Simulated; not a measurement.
# LuAl8Fe3Co, r2SCAN: a self-consistent calculation at fixed positions

Program: an electronic-structure code (development build), plane waves with its own PAW datasets. The cell is a crystal's, with a point defect. It was generated, and needn't be a real material.

## Input

Lengths are in Å, energies in eV and positions fractional. Keys for the starting density, mixing and convergence are left out.

```yaml
crystal:
  lattice:
    - [-0.052363, 0.141615, 5.12407]
    - [4.279162, -4.528258, 2.394257]
    - [4.160049, 4.356782, -2.484838]
  atoms:
    - { symbol: Lu, position: [0.04114, 1.1e-05, 0.003234] }
    - { symbol: Al, position: [0.502308, 0.810105, 0.777327] }
    - { symbol: Al, position: [0.219289, 0.194531, 0.793818] }
    - { symbol: Al, position: [0.487369, 0.22279, 0.179164] }
    - { symbol: Al, position: [0.762917, 0.787372, 0.255649] }
    - { symbol: Al, position: [0.007737, 0.327071, 0.343503] }
    - { symbol: Al, position: [0.332635, 0.713072, 0.3125] }
    - { symbol: Al, position: [0.070701, 0.645376, 0.660642] }
    - { symbol: Al, position: [0.674172, 0.339512, 0.657524] }
    - { symbol: Fe, position: [0.497286, 0.983307, 0.490213] }
    - { symbol: Co, position: [0.504607, 0.45618, 0.021416] }
    - { symbol: Fe, position: [0.987571, 0.02381, 0.513134] }
    - { symbol: Fe, position: [0.977759, 0.480176, 0.017595] }
kpoints:
  mp_grid: { grid: [4, 3, 3], shift: [0.0, 0.0, 0.0] }
magnetization:
  spin_polarized: false
scf:
  occupations: { method: tetrahedron }
  lower_state_search: "off"
hamiltonian:
  pseudopotentials: { kind: paw }
  xc: r2scan
basis:
  ecutwfc: 500
```

## Result

- Free energy: -37655.1519 eV per cell, -2896.5501 eV per atom (its zero depends on the PAW datasets)
- Valence electrons: 114
- k-points at the start of the run: 19
- Spin: not polarised

Electrons near each atom are the smooth valence density's integral over a sphere (radii in Å: Lu 1.40, Al 1.40, Fe 1.40, Co 1.39). The spheres may overlap, only waves up to 11 Å⁻¹ are summed, and the values aren't ionic charges.

| Atom | Electrons |
|---|---|
| Lu 1 | 23.04 |
| Al 2 | 2.31 |
| Al 3 | 2.86 |
| Al 4 | 2.70 |
| Al 5 | 2.46 |
| Al 6 | 2.28 |
| Al 7 | 2.45 |
| Al 8 | 2.09 |
| Al 9 | 2.19 |
| Fe 10 | 16.07 |
| Co 11 | 16.96 |
| Fe 12 | 16.19 |
| Fe 13 | 15.92 |

Long-wave Fourier components of the smooth valence density, as its integral over the cell times exp(-iG·r), in electrons:

| h k l | d, Å | Re | Im |
|---|---|---|---|
| 0 1 0 | 6.279 | 20.5 | -6.82 |
| 0 0 1 | 6.043 | 20.9 | -3.96 |
| 1 0 0 | 4.557 | 17.7 | -2.96 |
| 0 1 -1 | 4.506 | -32.4 | -9.01 |
| 1 0 -1 | 4.413 | 16.1 | -6.28 |
| 1 1 -1 | 4.350 | 18.3 | -3.56 |
| 1 1 0 | 4.338 | 19.2 | -8.51 |
| 0 1 1 | 4.217 | -32.0 | -2.44 |
| 1 -1 0 | 3.264 | 17.0 | -4.77 |
| 1 0 1 | 3.167 | 15.7 | -1.55 |
| 1 -1 -1 | 3.153 | 19.0 | -13.3 |
| 0 2 0 | 3.139 | 59.5 | 9.09 |
| 1 2 -1 | 3.085 | 16.2 | -1.99 |
| 1 1 -2 | 3.053 | 16.7 | -0.80 |

This state isn't known to be the ground state.
